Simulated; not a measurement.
# Lu2, r2SCAN with spin-orbit coupling: a self-consistent calculation at fixed positions

Program: an electronic-structure code (development build), plane waves with its own PAW datasets. The cell is a known structure type with other elements put in, at an estimated volume. It was generated, and needn't be a real material.

## Input

Lengths are in Å, energies in eV and positions fractional. Keys for the starting density, mixing and convergence are left out.

```yaml
crystal:
  lattice:
    - [1.70165, 2.947342, 0.0]
    - [-1.70165, 2.947342, 0.0]
    - [0.0, 0.0, 5.557169]
  atoms:
    - { symbol: Lu, position: [0.33333, 0.33334, 0.25] }
    - { symbol: Lu, position: [0.66666, 0.66667, 0.75] }
kpoints:
  mp_grid: { grid: [6, 6, 3], shift: [0.0, 0.0, 0.5] }
magnetization:
  noncollinear: true
  spin_orbit: true
scf:
  occupations: { method: fermi_dirac, width: 0.0184 }
hamiltonian:
  pseudopotentials: { kind: paw_fr }
  xc: r2scan
basis:
  ecutwfc: 500
```

## Result

- Free energy: -29437.7516 eV per cell, -14718.8758 eV per atom (its zero depends on the PAW datasets)
- Energy extrapolated to zero smearing: -29437.7499 eV per cell
- Valence electrons: 50
- k-points at the start of the run: 14
- Spin: spinor wavefunctions, with every site's spin moment under 0.01 μB

Electrons near each atom are the smooth valence density's integral over a sphere (radii in Å: Lu 1.40). The spheres may overlap, only waves up to 11 Å⁻¹ are summed, and the values aren't ionic charges.

| Atom | Electrons |
|---|---|
| Lu 1 | 22.86 |
| Lu 2 | 22.86 |

Long-wave Fourier components of the smooth valence density, as its integral over the cell times exp(-iG·r), in electrons:

| h k l | d, Å | Re | Im |
|---|---|---|---|
| 0 1 0 | 2.947 | -16.9 | 0.00 |
| 1 0 0 | 2.947 | -16.9 | 0.00 |
| 1 1 0 | 2.947 | -16.9 | 0.00 |
| 0 0 2 | 2.779 | -32.6 | 0.00 |
| 0 1 1 | 2.604 | -27.1 | 0.00 |
| 0 1 -1 | 2.604 | 27.1 | 0.00 |
| 1 0 1 | 2.604 | -27.1 | 0.00 |
| 1 0 -1 | 2.604 | 27.1 | 0.00 |
| 1 1 1 | 2.604 | 27.1 | 0.00 |
| 1 1 -1 | 2.604 | -27.1 | 0.00 |
| 0 1 2 | 2.022 | 12.8 | 0.00 |
| 0 1 -2 | 2.022 | 12.8 | 0.00 |
| 1 0 2 | 2.022 | 12.8 | 0.00 |
| 1 0 -2 | 2.022 | 12.8 | 0.00 |

This state isn't known to be the ground state.
